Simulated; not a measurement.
# DyRu2Si2, a composed functional: a self-consistent calculation at fixed positions

Program: an electronic-structure code (development build), plane waves with its own PAW datasets. The cell is strained, with displaced atoms. It was generated, and needn't be a real material.

## Input

Lengths are in Å, energies in eV and positions fractional. Keys for the starting density, mixing and convergence are left out.

```yaml
crystal:
  lattice:
    - [0.038041, 4.296598, 0.025718]
    - [4.253235, 0.038041, 0.010917]
    - [2.133217, 2.138059, -4.83304]
  atoms:
    - { symbol: Dy, position: [0.01015, 0.967701, 0.989756] }
    - { symbol: Ru, position: [0.725999, 0.249318, 0.51014] }
    - { symbol: Ru, position: [0.265958, 0.793516, 0.462776] }
    - { symbol: Si, position: [0.40377, 0.358926, 0.265554] }
    - { symbol: Si, position: [0.592098, 0.629874, 0.765854] }
kpoints:
  mp_grid: { grid: [5, 5, 4], shift: [0.5, 0.0, 0.5] }
magnetization:
  spin_polarized: false
scf:
  occupations: { method: cold, width: 0.0113 }
  lower_state_search: "off"
hamiltonian:
  pseudopotentials: { kind: paw }
  xc: { exchange: { b88: 0.44, rpbe: 0.56 }, correlation: pbe }
basis:
  ecutwfc: 420
```

## Result

- Free energy: -23681.9308 eV per cell, -4736.3862 eV per atom (its zero depends on the PAW datasets)
- Energy extrapolated to zero smearing: -23681.9307 eV per cell
- Valence electrons: 60
- k-points at the start of the run: 50
- Spin: not polarised

Electrons near each atom are the smooth valence density's integral over a sphere (radii in Å: Dy 1.40, Ru 1.40, Si 1.40). The spheres may overlap, only waves up to 11 Å⁻¹ are summed, and the values aren't ionic charges.

| Atom | Electrons |
|---|---|
| Dy 1 | 17.84 |
| Ru 2 | 15.32 |
| Ru 3 | 15.32 |
| Si 4 | 4.07 |
| Si 5 | 3.61 |

Long-wave Fourier components of the smooth valence density, as its integral over the cell times exp(-iG·r), in electrons:

| h k l | d, Å | Re | Im |
|---|---|---|---|
| 0 0 1 | 4.851 | -9.57 | -1.17 |
| 1 0 0 | 3.946 | 8.64 | -1.08 |
| 1 0 1 | 3.911 | 12.2 | 0.13 |
| 0 1 0 | 3.902 | 15.3 | 2.47 |
| 0 1 1 | 3.888 | 11.7 | 4.11 |
| 1 1 1 | 3.049 | -4.74 | 2.96 |
| 1 -1 0 | 2.996 | -4.82 | -6.53 |
| 1 0 -1 | 2.599 | 16.5 | -1.65 |
| 1 1 0 | 2.596 | 27.3 | -0.16 |
| 0 1 -1 | 2.580 | 7.51 | 2.72 |
| 1 0 2 | 2.569 | 14.9 | 1.08 |
| 0 1 2 | 2.568 | 8.81 | 3.45 |
| 1 1 2 | 2.568 | 27.0 | 3.99 |
| 1 -1 -1 | 2.554 | 27.0 | -2.33 |

This state isn't known to be the ground state.
